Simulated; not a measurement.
# NaH4, LC-ωPBE: a self-consistent calculation at fixed positions

Program: an electronic-structure code (development build), plane waves with its own PAW datasets. The system is an isolated atom, molecule or cluster in a periodic box.

## Input

Lengths are in Å, energies in eV and positions fractional. Keys for the starting density, mixing and convergence are left out.

```yaml
crystal:
  lattice:
    - [11.727252, 0.0, 0.0]
    - [0.0, 10.193309, 0.0]
    - [0.0, 0.0, 12.113307]
  atoms:
    - { symbol: Na, position: [0.500897617, 0.5026885, 0.499946597] }
    - { symbol: H, position: [0.486442408, 0.53314379, 0.651368818] }
    - { symbol: H, position: [0.639892063, 0.585701098, 0.499531743] }
    - { symbol: H, position: [0.514105577, 0.464004817, 0.348631182] }
    - { symbol: H, position: [0.360107937, 0.414298902, 0.501736217] }
kpoints:
  mp_grid: { grid: [1, 1, 1], shift: [0, 0, 0] }
magnetization:
  spin_polarized: true
scf:
  occupations: { method: fermi_dirac, width: 0.0548 }
hamiltonian:
  pseudopotentials: { kind: paw }
  xc: lc_wpbe
basis:
  ecutwfc: 420
```

## Result

- Free energy: -1543.4094 eV per cell, -308.6819 eV per atom (its zero depends on the PAW datasets)
- Valence electrons: 13
- k-points at the start of the run: 1
- Spin: collinear
- Total spin moment of the cell: about 3.0 μB

Electrons near each atom are the smooth valence density's integral over a sphere (radii in Å: Na 1.40, H 0.66). The spheres may overlap, only waves up to 11 Å⁻¹ are summed, and the values aren't ionic charges. The spin moments are the program's own, from other spheres that don't overlap.

| Atom | Electrons | Spin moment, μB |
|---|---|---|
| Na 1 | 8.56 | 0.03 |
| H 2 | 0.51 | 0.51 |
| H 3 | 0.51 | 0.50 |
| H 4 | 0.50 | 0.52 |
| H 5 | 0.50 | 0.52 |

Long-wave Fourier components of the smooth valence density, as its integral over the cell times exp(-iG·r), in electrons:

| h k l | d, Å | Re | Im |
|---|---|---|---|
| 0 0 1 | 12.113 | -11.8 | 0.01 |
| 1 0 0 | 11.727 | -11.9 | 0.06 |
| 0 1 0 | 10.193 | -12.2 | 0.13 |
| 1 0 1 | 8.426 | 10.9 | -0.07 |
| 1 0 -1 | 8.426 | 10.6 | -0.05 |
| 0 1 1 | 7.799 | 10.7 | -0.14 |
| 0 1 -1 | 7.799 | 11.4 | -0.12 |
| 1 1 0 | 7.693 | 10.5 | -0.18 |
| 1 -1 0 | 7.693 | 12.0 | 0.07 |
| 1 1 1 | 6.494 | -9.24 | 0.19 |
| 1 1 -1 | 6.494 | -9.63 | 0.17 |
| 1 -1 1 | 6.494 | -11.4 | -0.06 |
| 1 -1 -1 | 6.494 | -10.5 | -0.09 |
| 0 0 2 | 6.057 | 9.23 | -0.02 |

This state isn't known to be the ground state.
